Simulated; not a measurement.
# Br10Ge4Ag2, PBE: a self-consistent calculation at fixed positions

Program: an electronic-structure code (development build), plane waves with its own PAW datasets. The cell is a known structure type with other elements put in, then strained and with its atoms displaced. It was generated, and needn't be a real material.

## Input

Lengths are in Å, energies in eV and positions fractional. Keys for the starting density, mixing and convergence are left out.

```yaml
crystal:
  lattice:
    - [0.027027, 6.77083, -0.036036]
    - [7.957512, -3.353424, 0.048427]
    - [0.761616, 0.043735, -7.554381]
  atoms:
    - { symbol: Br, position: [0.459201, 0.125527, 0.611272] }
    - { symbol: Br, position: [0.297944, 0.835805, 0.918103] }
    - { symbol: Br, position: [0.498482, 0.809807, 0.38452] }
    - { symbol: Br, position: [0.710109, 0.16941, 0.062371] }
    - { symbol: Ge, position: [0.314336, 0.249665, 0.89566] }
    - { symbol: Ge, position: [0.0885, 0.760096, 0.547023] }
    - { symbol: Ge, position: [0.67048, 0.764409, 0.089836] }
    - { symbol: Ge, position: [0.839707, 0.188015, 0.400304] }
    - { symbol: Ag, position: [0.531755, 0.540036, 0.534919] }
    - { symbol: Ag, position: [0.009985, 0.525588, 0.017318] }
    - { symbol: Br, position: [0.205457, 0.445205, 0.657479] }
    - { symbol: Br, position: [0.693247, 0.562735, 0.835032] }
    - { symbol: Br, position: [0.909523, 0.562594, 0.310481] }
    - { symbol: Br, position: [0.298296, 0.454257, 0.174798] }
    - { symbol: Br, position: [0.081772, 0.005324, 0.240934] }
    - { symbol: Br, position: [0.936233, 0.005583, 0.737917] }
kpoints:
  mp_grid: { grid: [3, 3, 3], shift: [0.0, 0.5, 0.5] }
magnetization:
  spin_polarized: false
scf:
  occupations: { method: fermi_dirac }
  lower_state_search: "off"
hamiltonian:
  pseudopotentials: { kind: paw }
  xc: pbe
basis:
  ecutwfc: 420
```

## Result

- Free energy: -60196.1857 eV per cell, -3762.2616 eV per atom (its zero depends on the PAW datasets)
- Energy extrapolated to zero smearing: -60196.1844 eV per cell
- Valence electrons: 164
- k-points at the start of the run: 14
- Spin: not polarised

Electrons near each atom are the smooth valence density's integral over a sphere (radii in Å: Br 1.40, Ge 1.40, Ag 1.40). The spheres may overlap, only waves up to 11 Å⁻¹ are summed, and the values aren't ionic charges.

| Atom | Electrons |
|---|---|
| Br 1 | 6.02 |
| Br 2 | 6.06 |
| Br 3 | 6.12 |
| Br 4 | 6.03 |
| Ge 5 | 12.33 |
| Ge 6 | 12.31 |
| Ge 7 | 12.32 |
| Ge 8 | 12.27 |
| Ag 9 | 18.30 |
| Ag 10 | 18.16 |
| Br 11 | 6.35 |
| Br 12 | 6.16 |
| Br 13 | 6.21 |
| Br 14 | 6.09 |
| Br 15 | 6.00 |
| Br 16 | 6.01 |

Long-wave Fourier components of the smooth valence density, as its integral over the cell times exp(-iG·r), in electrons:

| h k l | d, Å | Re | Im |
|---|---|---|---|
| 0 1 0 | 7.934 | -25.6 | 9.83 |
| 0 0 1 | 7.557 | 0.63 | -1.04 |
| 1 0 0 | 6.243 | 5.17 | 1.11 |
| 1 -1 0 | 6.212 | 6.99 | 2.21 |
| 0 1 1 | 5.756 | 1.08 | -6.27 |
| 0 1 -1 | 5.226 | -8.93 | -1.15 |
| 1 0 1 | 4.930 | 27.0 | -11.7 |
| 1 -1 -1 | 4.866 | -21.6 | -11.3 |
| 1 -1 1 | 4.734 | 9.89 | 11.4 |
| 1 0 -1 | 4.704 | -8.07 | 5.16 |
| 1 1 0 | 4.182 | -2.31 | 3.83 |
| 1 -2 0 | 4.154 | -11.3 | 1.06 |
| 0 2 0 | 3.967 | 0.80 | -18.9 |
| 1 1 1 | 3.795 | -53.5 | 1.61 |

This state isn't known to be the ground state.
